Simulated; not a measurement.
# O4Zr2, PBEsol: a self-consistent calculation at fixed positions

Program: an electronic-structure code (development build), plane waves with its own PAW datasets. The cell matches entry 1525705 of the Crystallography Open Database, at 1.000 times its volume per atom.

## Input

Lengths are in Å, energies in eV and positions fractional. Keys for the starting density, mixing and convergence are left out.

```yaml
crystal:
  lattice:
    - [3.5781, 0.0, 0.0]
    - [0.0, 3.5781, 0.0]
    - [0.0, 0.0, 5.1623]
  atoms:
    - { symbol: O, position: [0.0, 0.5, 0.0484] }
    - { symbol: O, position: [0.0, 0.5, 0.5484] }
    - { symbol: O, position: [0.5, 0.0, 0.4516] }
    - { symbol: O, position: [0.5, 0.0, 0.9516] }
    - { symbol: Zr, position: [0.0, 0.0, 0.0] }
    - { symbol: Zr, position: [0.5, 0.5, 0.5] }
kpoints:
  mp_grid: { grid: [5, 5, 4], shift: [0.0, 0.0, 0.5] }
magnetization:
  spin_polarized: false
scf:
  occupations: { method: fermi_dirac }
  lower_state_search: "off"
hamiltonian:
  pseudopotentials: { kind: paw }
  xc: pbesol
basis:
  ecutwfc: 420
```

## Result

- Free energy: -10501.7186 eV per cell, -1750.2864 eV per atom (its zero depends on the PAW datasets)
- Energy extrapolated to zero smearing: -10501.7186 eV per cell
- Valence electrons: 48
- k-points at the start of the run: 12
- Spin: not polarised

Electrons near each atom are the smooth valence density's integral over a sphere (radii in Å: O 0.95, Zr 1.40). The spheres may overlap, only waves up to 11 Å⁻¹ are summed, and the values aren't ionic charges.

| Atom | Electrons |
|---|---|
| O 1 | 6.01 |
| O 2 | 6.01 |
| O 3 | 6.01 |
| O 4 | 6.01 |
| Zr 5 | 12.05 |
| Zr 6 | 12.05 |

Long-wave Fourier components of the smooth valence density, as its integral over the cell times exp(-iG·r), in electrons:

| h k l | d, Å | Re | Im |
|---|---|---|---|
| 0 1 1 | 2.941 | 11.6 | 0.00 |
| 0 1 -1 | 2.941 | 11.6 | 0.00 |
| 1 0 1 | 2.941 | 11.6 | 0.00 |
| 1 0 -1 | 2.941 | 11.6 | 0.00 |
| 0 0 2 | 2.581 | 23.8 | 0.00 |
| 1 1 0 | 2.530 | -6.58 | 0.00 |
| 1 -1 0 | 2.530 | -6.58 | 0.00 |
| 0 1 2 | 2.093 | 0.00 | 7.52 |
| 0 1 -2 | 2.093 | 0.00 | -7.52 |
| 1 0 2 | 2.093 | 0.00 | -7.52 |
| 1 0 -2 | 2.093 | 0.00 | 7.52 |
| 1 1 2 | 1.807 | -3.45 | 0.00 |
| 1 1 -2 | 1.807 | -3.45 | 0.00 |
| 1 -1 2 | 1.807 | -3.45 | 0.00 |

This state isn't known to be the ground state.
